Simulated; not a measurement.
# Os8Tm4, PBE: a self-consistent calculation at fixed positions

Program: an electronic-structure code (development build), plane waves with its own PAW datasets. The cell is a known structure type with other elements put in, at an estimated volume. It was generated, and needn't be a real material.

## Input

Lengths are in Å, energies in eV and positions fractional. Keys for the starting density, mixing and convergence are left out.

```yaml
crystal:
  lattice:
    - [0.0, 3.77550461, 3.77550461]
    - [3.77550461, 0.0, 3.77550461]
    - [7.55100922, 7.55100922, 0.0]
  atoms:
    - { symbol: Os, position: [0.625, 0.625, 0.3125], spin: 2.0 }
    - { symbol: Os, position: [0.625, 0.625, 0.8125], spin: 2.0 }
    - { symbol: Os, position: [0.125, 0.625, 0.3125], spin: 2.0 }
    - { symbol: Os, position: [0.125, 0.625, 0.8125], spin: 2.0 }
    - { symbol: Os, position: [0.625, 0.625, 0.0625], spin: 2.0 }
    - { symbol: Os, position: [0.625, 0.625, 0.5625], spin: 2.0 }
    - { symbol: Os, position: [0.625, 0.125, 0.3125], spin: 2.0 }
    - { symbol: Os, position: [0.625, 0.125, 0.8125], spin: 2.0 }
    - { symbol: Tm, position: [0.0, 0.0, 0.0], spin: 2.0 }
    - { symbol: Tm, position: [0.0, 0.0, 0.5], spin: 2.0 }
    - { symbol: Tm, position: [0.25, 0.25, 0.125], spin: 2.0 }
    - { symbol: Tm, position: [0.25, 0.25, 0.625], spin: 2.0 }
kpoints:
  mp_grid: { grid: [4, 4, 2], shift: [0.0, 0.0, 0.5] }
magnetization:
  spin_polarized: true
scf:
  occupations: { method: fermi_dirac }
hamiltonian:
  pseudopotentials: { kind: paw }
  xc: pbe
basis:
  ecutwfc: 420
```

## Result

- Free energy: -142724.7306 eV per cell, -11893.7275 eV per atom (its zero depends on the PAW datasets)
- Energy extrapolated to zero smearing: -142724.1808 eV per cell
- Valence electrons: 220
- k-points at the start of the run: 16 (the crystal's symmetry wasn't imposed)
- Spin: collinear

Electrons near each atom are the smooth valence density's integral over a sphere (radii in Å: Os 1.40, Tm 1.40). The spheres may overlap, only waves up to 11 Å⁻¹ are summed, and the values aren't ionic charges. The spin moments are the program's own, from other spheres that don't overlap.

| Atom | Electrons | Spin moment, μB |
|---|---|---|
| Os 1 | 15.05 | 0.07 |
| Os 2 | 15.05 | 0.07 |
| Os 3 | 15.05 | 0.07 |
| Os 4 | 15.05 | 0.07 |
| Os 5 | 15.05 | 0.09 |
| Os 6 | 15.05 | 0.09 |
| Os 7 | 15.05 | 0.07 |
| Os 8 | 15.05 | 0.07 |
| Tm 9 | 20.95 | 1.51 |
| Tm 10 | 20.95 | 1.51 |
| Tm 11 | 20.95 | 1.51 |
| Tm 12 | 20.95 | 1.51 |

Long-wave Fourier components of the smooth valence density, as the integral over the cell of the density times exp(-iG·r), in electrons:

| h k l | d, Å | Re | Im |
|---|---|---|---|
| 0 0 2 | 4.360 | 3.36 | -3.36 |
| 0 1 0 | 4.360 | 3.35 | -3.35 |
| 1 0 0 | 4.360 | 3.35 | -3.35 |
| 1 1 2 | 4.360 | 3.35 | 3.35 |
| 0 1 -2 | 2.670 | 58.1 | 0.00 |
| 1 0 -2 | 2.670 | 58.1 | 0.00 |
| 1 1 4 | 2.670 | 58.1 | 0.00 |
| 1 2 2 | 2.670 | 58.1 | 0.00 |
| 1 -1 0 | 2.670 | 58.1 | 0.00 |
| 2 1 2 | 2.670 | 58.1 | 0.00 |
| 0 1 4 | 2.277 | 43.9 | 43.9 |
| 0 2 2 | 2.277 | 43.9 | 43.9 |
| 1 0 4 | 2.277 | 43.9 | 43.9 |
| 1 1 -2 | 2.277 | 43.9 | -43.9 |

A later search on this cell and these settings reached a state 1.6 meV per atom lower, so the state above isn't the ground state. An open f shell has many self-consistent states, and a run often ends in a higher one.
